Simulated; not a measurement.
# F6Rb2In, PBE: a self-consistent calculation at fixed positions

Program: an electronic-structure code (development build), plane waves with its own PAW datasets. The cell is a known structure type with other elements put in, at an estimated volume. It was generated, and needn't be a real material.

## Input

Lengths are in Å, energies in eV and positions fractional. Keys for the starting density, mixing and convergence are left out.

```yaml
crystal:
  lattice:
    - [0.0, 4.321718, 4.321718]
    - [4.321718, 0.0, 4.321718]
    - [4.321718, 4.321718, 0.0]
  atoms:
    - { symbol: F, position: [0.805, 0.195, 0.195] }
    - { symbol: F, position: [0.195, 0.805, 0.195] }
    - { symbol: F, position: [0.195, 0.805, 0.805] }
    - { symbol: F, position: [0.805, 0.195, 0.805] }
    - { symbol: F, position: [0.195, 0.195, 0.805] }
    - { symbol: F, position: [0.805, 0.805, 0.195] }
    - { symbol: Rb, position: [0.25, 0.25, 0.25] }
    - { symbol: Rb, position: [0.75, 0.75, 0.75] }
    - { symbol: In, position: [0.0, 0.0, 0.0] }
kpoints:
  mp_grid: { grid: [4, 4, 4], shift: [0.0, 0.0, 0.0] }
magnetization:
  spin_polarized: false
scf:
  occupations: { method: gaussian, width: 0.0491 }
  lower_state_search: "off"
hamiltonian:
  pseudopotentials: { kind: paw }
  xc: pbe
total_charge: -1
basis:
  ecutwfc: 420
```

## Result

- Free energy: -16970.5765 eV per cell, -1885.6196 eV per atom (its zero depends on the PAW datasets)
- Energy extrapolated to zero smearing: -16970.5765 eV per cell
- Valence electrons: 74
- k-points at the start of the run: 8
- Spin: not polarised

Electrons near each atom are the smooth valence density's integral over a sphere (radii in Å: F 0.96, Rb 1.40, In 1.40). The spheres may overlap, only waves up to 11 Å⁻¹ are summed, and the values aren't ionic charges.

| Atom | Electrons |
|---|---|
| F 1 | 6.97 |
| F 2 | 6.97 |
| F 3 | 6.97 |
| F 4 | 6.97 |
| F 5 | 6.97 |
| F 6 | 6.97 |
| Rb 7 | 7.47 |
| Rb 8 | 7.47 |
| In 9 | 17.02 |

Long-wave Fourier components of the smooth valence density, as its integral over the cell times exp(-iG·r), in electrons:

| h k l | d, Å | Re | Im |
|---|---|---|---|
| 0 1 0 | 4.990 | 23.4 | 0.00 |
| 1 0 0 | 4.990 | 23.4 | 0.00 |
| 1 1 1 | 4.990 | 23.4 | 0.00 |
| 0 0 1 | 4.990 | 23.4 | 0.00 |
| 0 1 1 | 4.322 | 13.5 | 0.00 |
| 1 0 1 | 4.322 | 13.5 | 0.00 |
| 1 1 0 | 4.322 | 13.5 | 0.00 |
| 1 -1 0 | 3.056 | 10.1 | 0.00 |
| 1 2 1 | 3.056 | 10.1 | 0.00 |
| 2 1 1 | 3.056 | 10.1 | 0.00 |
| 0 1 -1 | 3.056 | 10.1 | 0.00 |
| 1 0 -1 | 3.056 | 10.1 | 0.00 |
| 1 1 2 | 3.056 | 10.1 | 0.00 |
| 0 1 2 | 2.606 | 4.85 | 0.00 |

This state isn't known to be the ground state.
